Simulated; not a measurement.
# Ho2P2, PBE: a self-consistent calculation at fixed positions

Program: an electronic-structure code (development build), plane waves with its own PAW datasets. The cell is strained, with displaced atoms. It was generated, and needn't be a real material.

## Input

Lengths are in Å, energies in eV and positions fractional. Keys for the starting density, mixing and convergence are left out.

```yaml
crystal:
  lattice:
    - [-2.845669, -0.026882, 2.850108]
    - [2.829955, 0.031181, 2.834395]
    - [0.058063, 5.639697, 0.0043]
  atoms:
    - { symbol: Ho, position: [0.001675, 0.998399, 0.017661] }
    - { symbol: Ho, position: [0.503157, 0.480061, 0.507674] }
    - { symbol: P, position: [0.949801, 0.039757, 0.50331] }
    - { symbol: P, position: [0.508038, 0.472977, 0.010403] }
kpoints:
  mp_grid: { grid: [5, 5, 3], shift: [0.0, 0.0, 0.5] }
magnetization:
  spin_polarized: false
scf:
  occupations: { method: fermi_dirac }
  lower_state_search: "off"
hamiltonian:
  pseudopotentials: { kind: paw }
  xc: pbe
basis:
  ecutwfc: 420
```

## Result

- Free energy: -24150.4565 eV per cell, -6037.6141 eV per atom (its zero depends on the PAW datasets)
- Energy extrapolated to zero smearing: -24149.8102 eV per cell
- Valence electrons: 52
- k-points at the start of the run: 38
- Spin: not polarised

Electrons near each atom are the smooth valence density's integral over a sphere (radii in Å: Ho 1.40, P 1.39). The spheres may overlap, only waves up to 11 Å⁻¹ are summed, and the values aren't ionic charges.

| Atom | Electrons |
|---|---|
| Ho 1 | 18.93 |
| Ho 2 | 18.98 |
| P 3 | 4.61 |
| P 4 | 4.56 |

Long-wave Fourier components of the smooth valence density, as its integral over the cell times exp(-iG·r), in electrons:

| h k l | d, Å | Re | Im |
|---|---|---|---|
| 0 0 1 | 5.639 | -0.10 | -1.31 |
| 1 0 0 | 4.027 | -0.15 | 1.26 |
| 0 1 0 | 4.005 | 0.07 | -3.12 |
| 1 0 -1 | 3.298 | 24.4 | 1.07 |
| 0 1 1 | 3.289 | 24.3 | 0.03 |
| 1 0 1 | 3.257 | 24.2 | -3.11 |
| 0 1 -1 | 3.241 | 24.0 | 4.19 |
| 1 1 0 | 2.842 | 29.2 | 1.67 |
| 1 -1 0 | 2.837 | 28.8 | -1.61 |
| 0 0 2 | 2.819 | 28.7 | -4.36 |
| 1 -1 -1 | 2.556 | 0.21 | 1.41 |
| 1 1 1 | 2.540 | -0.07 | -2.00 |
| 1 1 -1 | 2.536 | 0.04 | -0.39 |
| 1 -1 1 | 2.514 | 0.26 | -0.20 |

This state isn't known to be the ground state.
